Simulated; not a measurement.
# Os4Te8, a composed functional: a self-consistent calculation at fixed positions

Program: an electronic-structure code (development build), plane waves with its own PAW datasets. The cell is strained, with displaced atoms. It was generated, and needn't be a real material.

## Input

Lengths are in Å, energies in eV and positions fractional. Keys for the starting density, mixing and convergence are left out.

```yaml
crystal:
  lattice:
    - [6.307669, -0.088379, 0.051008]
    - [-0.088379, 6.339236, -0.007844]
    - [0.051008, -0.007844, 6.330091]
  atoms:
    - { symbol: Os, position: [0.029247, 0.981231, 0.002344] }
    - { symbol: Os, position: [0.495101, 0.994692, 0.477052] }
    - { symbol: Os, position: [0.494563, 0.494907, 0.015861] }
    - { symbol: Os, position: [0.011576, 0.496141, 0.479177] }
    - { symbol: Te, position: [0.398808, 0.375992, 0.401082] }
    - { symbol: Te, position: [0.121629, 0.589222, 0.86729] }
    - { symbol: Te, position: [0.878877, 0.092218, 0.606956] }
    - { symbol: Te, position: [0.61703, 0.87272, 0.131269] }
    - { symbol: Te, position: [0.604264, 0.606854, 0.597635] }
    - { symbol: Te, position: [0.887055, 0.387805, 0.116057] }
    - { symbol: Te, position: [0.096069, 0.869969, 0.388281] }
    - { symbol: Te, position: [0.401424, 0.102727, 0.885192] }
kpoints:
  mp_grid: { grid: [3, 3, 3], shift: [0.0, 0.5, 0.0] }
magnetization:
  spin_polarized: false
scf:
  occupations: { method: fermi_dirac, width: 0.0384 }
  lower_state_search: "off"
hamiltonian:
  pseudopotentials: { kind: paw }
  xc:
    exchange: { pbe: { weight: 1.0, kappa: 0.466, mu: 0.2503 } }
    correlation: lyp
basis:
  ecutwfc: 420
```

## Result

- Free energy: -101477.0886 eV per cell, -8456.4240 eV per atom (its zero depends on the PAW datasets)
- Energy extrapolated to zero smearing: -101477.0886 eV per cell
- Valence electrons: 192
- k-points at the start of the run: 14
- Spin: not polarised

Electrons near each atom are the smooth valence density's integral over a sphere (radii in Å: Os 1.40, Te 1.40). The spheres may overlap, only waves up to 11 Å⁻¹ are summed, and the values aren't ionic charges.

| Atom | Electrons |
|---|---|
| Os 1 | 14.98 |
| Os 2 | 15.21 |
| Os 3 | 15.06 |
| Os 4 | 15.18 |
| Te 5 | 14.66 |
| Te 6 | 14.46 |
| Te 7 | 14.46 |
| Te 8 | 14.51 |
| Te 9 | 14.54 |
| Te 10 | 14.46 |
| Te 11 | 14.60 |
| Te 12 | 14.44 |

Long-wave Fourier components of the smooth valence density, as its integral over the cell times exp(-iG·r), in electrons:

| h k l | d, Å | Re | Im |
|---|---|---|---|
| 0 1 0 | 6.337 | -1.25 | 2.72 |
| 0 0 1 | 6.330 | -4.26 | -5.91 |
| 1 0 0 | 6.305 | -1.98 | -1.95 |
| 1 -1 0 | 4.534 | 0.08 | -1.20 |
| 1 0 1 | 4.503 | 4.14 | -1.60 |
| 0 1 -1 | 4.483 | -2.02 | -1.10 |
| 0 1 1 | 4.474 | 1.47 | -0.80 |
| 1 0 -1 | 4.431 | -3.37 | -3.23 |
| 1 1 0 | 4.409 | -0.49 | 4.07 |
| 1 -1 1 | 3.709 | 2.82 | -2.53 |
| 1 -1 -1 | 3.663 | 5.23 | -2.00 |
| 1 1 1 | 3.634 | 1.58 | -2.38 |
| 1 1 -1 | 3.601 | 7.54 | -6.39 |
| 0 2 0 | 3.169 | 52.4 | 6.22 |

This state isn't known to be the ground state.
